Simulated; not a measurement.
# Cs2V6H2, a composed functional: a self-consistent calculation at fixed positions

Program: an electronic-structure code (development build), plane waves with its own PAW datasets. The cell is a known structure type with other elements put in, at an estimated volume. It was generated, and needn't be a real material.

## Input

Lengths are in Å, energies in eV and positions fractional. Keys for the starting density, mixing and convergence are left out.

```yaml
crystal:
  lattice:
    - [3.159705, 5.472769, 0.0]
    - [-3.159705, 5.472769, 0.0]
    - [0.0, 0.0, 5.269286]
  atoms:
    - { symbol: Cs, position: [0.3333, 0.3334, 0.25] }
    - { symbol: Cs, position: [0.6666, 0.6667, 0.75] }
    - { symbol: V, position: [0.169, 0.662, 0.75] }
    - { symbol: V, position: [0.338, 0.831, 0.25] }
    - { symbol: V, position: [0.169, 0.169, 0.75] }
    - { symbol: V, position: [0.831, 0.338, 0.25] }
    - { symbol: V, position: [0.662, 0.169, 0.75] }
    - { symbol: V, position: [0.831, 0.831, 0.25] }
    - { symbol: H, position: [0.0, 0.0, 0.0] }
    - { symbol: H, position: [0.0, 0.0, 0.5] }
kpoints:
  mp_grid: { grid: [4, 4, 4], shift: [0.0, 0.0, 0.5] }
magnetization:
  spin_polarized: false
scf:
  occupations: { method: fermi_dirac }
  lower_state_search: "off"
hamiltonian:
  pseudopotentials: { kind: paw }
  xc:
    exchange: { pbe: { weight: 1.0, kappa: 0.694, mu: 0.1912 } }
    correlation: pbe
basis:
  ecutwfc: 420
```

## Result

- Free energy: -28712.8518 eV per cell, -2871.2852 eV per atom (its zero depends on the PAW datasets)
- Energy extrapolated to zero smearing: -28712.5595 eV per cell
- Valence electrons: 98
- k-points at the start of the run: 14
- Spin: not polarised

Electrons near each atom are the smooth valence density's integral over a sphere (radii in Å: Cs 1.40, V 1.40, H 0.66). The spheres may overlap, only waves up to 11 Å⁻¹ are summed, and the values aren't ionic charges.

| Atom | Electrons |
|---|---|
| Cs 1 | 6.78 |
| Cs 2 | 6.78 |
| V 3 | 11.78 |
| V 4 | 11.78 |
| V 5 | 11.78 |
| V 6 | 11.78 |
| V 7 | 11.78 |
| V 8 | 11.78 |
| H 9 | 0.57 |
| H 10 | 0.57 |

Long-wave Fourier components of the smooth valence density, as its integral over the cell times exp(-iG·r), in electrons:

| h k l | d, Å | Re | Im |
|---|---|---|---|
| 0 1 0 | 5.473 | 5.50 | 0.00 |
| 1 0 0 | 5.473 | 5.50 | 0.00 |
| 1 1 0 | 5.473 | 5.51 | 0.00 |
| 0 1 1 | 3.796 | 9.75 | 0.00 |
| 0 1 -1 | 3.796 | -9.75 | 0.00 |
| 1 0 1 | 3.796 | 9.75 | 0.00 |
| 1 0 -1 | 3.796 | -9.75 | 0.00 |
| 1 1 1 | 3.796 | -9.75 | 0.00 |
| 1 1 -1 | 3.796 | 9.75 | 0.00 |
| 1 -1 0 | 3.160 | -9.39 | 0.00 |
| 1 2 0 | 3.160 | -9.39 | 0.00 |
| 2 1 0 | 3.160 | -9.39 | 0.00 |
| 0 2 0 | 2.736 | -24.3 | 0.00 |
| 2 0 0 | 2.736 | -24.3 | 0.00 |

This state isn't known to be the ground state.
